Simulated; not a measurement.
# Co2TbB2, PBE: a self-consistent calculation at fixed positions

Program: an electronic-structure code (development build), plane waves with its own PAW datasets. The cell matches entry 1511007 of the Crystallography Open Database, at 1.014 times its volume per atom.

## Input

Lengths are in Å, energies in eV and positions fractional. Keys for the starting density, mixing and convergence are left out.

```yaml
crystal:
  lattice:
    - [0.0, 3.573543, 0.0]
    - [3.573543, 0.0, 0.0]
    - [1.786772, 1.786772, -4.731404]
  atoms:
    - { symbol: Co, position: [0.75, 0.25, 0.5] }
    - { symbol: Co, position: [0.25, 0.75, 0.5] }
    - { symbol: Tb, position: [0.0, 0.0, 0.0] }
    - { symbol: B, position: [0.375, 0.375, 0.25] }
    - { symbol: B, position: [0.625, 0.625, 0.75] }
kpoints:
  mp_grid: { grid: [5, 5, 4], shift: [0.0, 0.0, 0.5] }
magnetization:
  spin_polarized: false
scf:
  occupations: { method: fermi_dirac }
  lower_state_search: "off"
hamiltonian:
  pseudopotentials: { kind: paw }
  xc: pbe
basis:
  ecutwfc: 420
```

## Result

- Free energy: -20504.9024 eV per cell, -4100.9805 eV per atom (its zero depends on the PAW datasets)
- Energy extrapolated to zero smearing: -20504.4821 eV per cell
- Valence electrons: 59
- k-points at the start of the run: 30
- Spin: not polarised

Electrons near each atom are the smooth valence density's integral over a sphere (radii in Å: Co 1.39, Tb 1.40, B 1.15). The spheres may overlap, only waves up to 11 Å⁻¹ are summed, and the values aren't ionic charges.

| Atom | Electrons |
|---|---|
| Co 1 | 17.18 |
| Co 2 | 17.18 |
| Tb 3 | 16.94 |
| B 4 | 2.78 |
| B 5 | 2.78 |

Long-wave Fourier components of the smooth valence density, as its integral over the cell times exp(-iG·r), in electrons:

| h k l | d, Å | Re | Im |
|---|---|---|---|
| 0 0 1 | 4.731 | -14.7 | 0.00 |
| 0 1 0 | 3.343 | 10.3 | 0.00 |
| 0 1 1 | 3.343 | 10.3 | 0.00 |
| 1 0 0 | 3.343 | 10.3 | 0.00 |
| 1 0 1 | 3.343 | 10.3 | 0.00 |
| 1 1 1 | 2.527 | -10.8 | 0.00 |
| 1 -1 0 | 2.527 | -10.8 | 0.00 |
| 0 0 2 | 2.366 | 29.3 | 0.00 |
| 0 1 2 | 2.365 | 10.5 | 0.00 |
| 0 1 -1 | 2.365 | 10.5 | 0.00 |
| 1 0 2 | 2.365 | 10.5 | 0.00 |
| 1 0 -1 | 2.365 | 10.5 | 0.00 |
| 1 1 0 | 2.229 | 29.6 | 0.00 |
| 1 1 2 | 2.229 | 29.6 | 0.00 |

This state isn't known to be the ground state.
